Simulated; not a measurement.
# O6Sr2CuTe, PBE: a self-consistent calculation at fixed positions

Program: an electronic-structure code (development build), plane waves with its own PAW datasets. The cell is disordered. It was generated, and needn't be a real material.

## Input

Lengths are in Å, energies in eV and positions fractional. Keys for the starting density, mixing and convergence are left out.

```yaml
crystal:
  lattice:
    - [5.161123, -0.470821, -0.818511]
    - [0.008181, 6.240052, 0.622712]
    - [0.052171, 0.499963, 4.19857]
  atoms:
    - { symbol: O, position: [0.982192, 0.041445, 0.090087] }
    - { symbol: O, position: [0.642627, 0.162986, 0.166961] }
    - { symbol: O, position: [0.240222, 0.123281, 0.869968] }
    - { symbol: O, position: [0.451235, 0.559348, 0.857828] }
    - { symbol: O, position: [0.485209, 0.316782, 0.794326] }
    - { symbol: O, position: [0.141273, 0.294213, 0.091287] }
    - { symbol: Sr, position: [0.926952, 0.437119, 0.490756] }
    - { symbol: Sr, position: [0.43047, 0.758982, 0.285348] }
    - { symbol: Cu, position: [0.044251, 0.849028, 0.705575] }
    - { symbol: Te, position: [0.641064, 0.034879, 0.732528] }
kpoints:
  mp_grid: { grid: [4, 3, 5], shift: [0.5, 0.0, 0.5] }
magnetization:
  spin_polarized: false
scf:
  occupations: { method: fermi_dirac }
  lower_state_search: "off"
hamiltonian:
  pseudopotentials: { kind: paw }
  xc: pbe
basis:
  ecutwfc: 420
```

## Result

- Free energy: -24079.8336 eV per cell, -2407.9834 eV per atom (its zero depends on the PAW datasets)
- Energy extrapolated to zero smearing: -24079.7598 eV per cell
- Valence electrons: 91
- k-points at the start of the run: 30
- Spin: not polarised

Electrons near each atom are the smooth valence density's integral over a sphere (radii in Å: O 0.95, Sr 1.40, Cu 1.40, Te 1.40). The spheres may overlap, only waves up to 11 Å⁻¹ are summed, and the values aren't ionic charges.

| Atom | Electrons |
|---|---|
| O 1 | 5.51 |
| O 2 | 5.58 |
| O 3 | 5.55 |
| O 4 | 5.53 |
| O 5 | 5.58 |
| O 6 | 5.47 |
| Sr 7 | 8.14 |
| Sr 8 | 8.27 |
| Cu 9 | 18.54 |
| Te 10 | 14.47 |

Long-wave Fourier components of the smooth valence density, as its integral over the cell times exp(-iG·r), in electrons:

| h k l | d, Å | Re | Im |
|---|---|---|---|
| 0 1 0 | 6.106 | 20.0 | -2.21 |
| 1 0 0 | 5.171 | 3.42 | -1.41 |
| 1 -1 0 | 4.096 | -0.23 | -2.08 |
| 0 0 1 | 4.091 | 5.65 | 23.3 |
| 1 1 0 | 3.812 | 11.1 | 12.5 |
| 0 1 1 | 3.773 | -1.77 | 0.75 |
| 1 0 -1 | 3.442 | -6.48 | -9.49 |
| 1 -1 -1 | 3.328 | -4.27 | -1.87 |
| 0 1 -1 | 3.117 | 10.2 | -22.0 |
| 0 2 0 | 3.053 | 0.74 | 5.99 |
| 1 0 1 | 3.016 | -4.80 | -3.04 |
| 1 1 1 | 2.828 | -17.4 | 6.08 |
| 1 1 -1 | 2.751 | 20.6 | -7.00 |
| 0 2 1 | 2.728 | -10.3 | -2.87 |

This state isn't known to be the ground state.
